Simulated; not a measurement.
# OSnAg2S4, a composed functional: a self-consistent calculation at fixed positions

Program: an electronic-structure code (development build), plane waves with its own PAW datasets. The cell is a known structure type with other elements put in, then strained and with its atoms displaced. It was generated, and needn't be a real material.

## Input

Lengths are in Å, energies in eV and positions fractional. Keys for the starting density, mixing and convergence are left out.

```yaml
crystal:
  lattice:
    - [0.005963, 5.772983, -0.007214]
    - [5.80934, 0.005963, 0.014576]
    - [2.893736, 2.89636, -5.494464]
  atoms:
    - { symbol: O, position: [0.990793, 0.999523, 0.015453] }
    - { symbol: Sn, position: [0.516568, 0.47614, 0.016466] }
    - { symbol: Ag, position: [0.240892, 0.782196, 0.471024] }
    - { symbol: Ag, position: [0.744382, 0.236986, 0.513442] }
    - { symbol: S, position: [0.374746, 0.373556, 0.740151] }
    - { symbol: S, position: [0.65288, 0.11685, 0.242603] }
    - { symbol: S, position: [0.954941, 0.909513, 0.705427] }
    - { symbol: S, position: [0.093859, 0.599806, 0.281706] }
kpoints:
  mp_grid: { grid: [4, 4, 4], shift: [0.5, 0.5, 0.5] }
magnetization:
  spin_polarized: false
scf:
  occupations: { method: fermi_dirac }
  lower_state_search: "off"
hamiltonian:
  pseudopotentials: { kind: paw }
  xc: { exchange: b88, correlation: pbe }
basis:
  ecutwfc: 420
```

## Result

- Free energy: -25447.1801 eV per cell, -3180.8975 eV per atom (its zero depends on the PAW datasets)
- Energy extrapolated to zero smearing: -25447.0968 eV per cell
- Valence electrons: 82
- k-points at the start of the run: 32
- Spin: not polarised

Electrons near each atom are the smooth valence density's integral over a sphere (radii in Å: O 0.95, Sn 1.40, Ag 1.40, S 1.32). The spheres may overlap, only waves up to 11 Å⁻¹ are summed, and the values aren't ionic charges.

| Atom | Electrons |
|---|---|
| O 1 | 5.24 |
| Sn 2 | 12.14 |
| Ag 3 | 18.34 |
| Ag 4 | 18.22 |
| S 5 | 5.14 |
| S 6 | 5.27 |
| S 7 | 5.32 |
| S 8 | 5.23 |

Long-wave Fourier components of the smooth valence density, as its integral over the cell times exp(-iG·r), in electrons:

| h k l | d, Å | Re | Im |
|---|---|---|---|
| 0 0 1 | 5.498 | -18.2 | -3.34 |
| 0 1 0 | 5.147 | -0.68 | -3.08 |
| 0 1 1 | 5.126 | -5.49 | -1.39 |
| 1 0 1 | 5.117 | -8.78 | 1.98 |
| 1 0 0 | 5.106 | -2.94 | 0.70 |
| 1 1 1 | 4.099 | -14.7 | -0.14 |
| 1 -1 0 | 4.091 | -14.8 | -5.81 |
| 1 -1 1 | 3.290 | 38.9 | 12.5 |
| 1 1 0 | 3.289 | 41.1 | 11.3 |
| 1 1 2 | 3.284 | 39.2 | -11.6 |
| 1 -1 -1 | 3.274 | 37.9 | -10.2 |
| 0 1 -1 | 3.107 | -10.8 | -1.96 |
| 1 0 2 | 3.098 | 3.64 | 3.26 |
| 0 1 2 | 3.093 | -7.31 | -1.46 |

This state isn't known to be the ground state.
